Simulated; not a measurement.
# IrAg, a composed functional +U: a self-consistent calculation at fixed positions

Program: an electronic-structure code (development build), plane waves with its own PAW datasets. The cell is a known structure type with other elements put in, then strained and with its atoms displaced. It was generated, and needn't be a real material.

## Input

Lengths are in Å, energies in eV and positions fractional. Keys for the starting density, mixing and convergence are left out.

```yaml
crystal:
  lattice:
    - [-0.047889, 2.444129, 2.478393]
    - [2.482653, -0.091061, 2.521565]
    - [2.415021, 2.419668, -0.023428]
  atoms:
    - { symbol: Ir, position: [0.989007, 0.969989, 0.995809] }
    - { symbol: Ag, position: [0.499332, 0.491656, 0.398992] }
kpoints:
  mp_grid: { grid: [6, 6, 6], shift: [0.0, 0.0, 0.0] }
magnetization:
  spin_polarized: false
scf:
  occupations: { method: fermi_dirac }
  lower_state_search: "off"
hamiltonian:
  pseudopotentials: { kind: paw }
  xc: { exchange: slater, correlation: pbe }
  hubbard:
    projectors: all-electron-ortho-atomic
    sites: [{ species: Ag, l: d, u_eff: 3.4 }]
basis:
  ecutwfc: 420
```

## Result

- Free energy: -18974.3846 eV per cell, -9487.1923 eV per atom (its zero depends on the PAW datasets)
- Energy extrapolated to zero smearing: -18974.3552 eV per cell
- Valence electrons: 36
- k-points at the start of the run: 112
- Spin: not polarised

Electrons near each atom are the smooth valence density's integral over a sphere (radii in Å: Ir 1.40, Ag 1.40). The spheres may overlap, only waves up to 11 Å⁻¹ are summed, and the values aren't ionic charges.

| Atom | Electrons |
|---|---|
| Ir 1 | 16.20 |
| Ag 2 | 18.92 |

Eigenvalues of the Hubbard occupation matrices (for one spin):

- Ag 2 4d: 0.92 0.93 0.98 0.99 0.99

Long-wave Fourier components of the smooth valence density, as its integral over the cell times exp(-iG·r), in electrons:

| h k l | d, Å | Re | Im |
|---|---|---|---|
| 0 1 0 | 2.950 | -2.82 | 1.18 |
| 1 0 0 | 2.883 | -2.69 | 0.61 |
| 0 0 1 | 2.844 | -0.32 | -6.91 |
| 1 1 1 | 2.808 | -0.30 | -5.02 |
| 1 1 0 | 2.511 | 18.5 | 2.65 |
| 1 0 1 | 2.475 | 16.4 | 7.09 |
| 0 1 1 | 2.471 | 15.9 | 8.41 |
| 1 -1 0 | 1.791 | 11.5 | -0.88 |
| 0 1 -1 | 1.786 | 10.3 | -3.10 |
| 1 2 1 | 1.767 | 9.02 | 6.67 |
| 1 0 -1 | 1.755 | 9.86 | -3.80 |
| 2 1 1 | 1.740 | 9.17 | 5.77 |
| 1 1 2 | 1.709 | 5.51 | 7.53 |
| 1 2 0 | 1.531 | -2.42 | 0.75 |

This state isn't known to be the ground state.
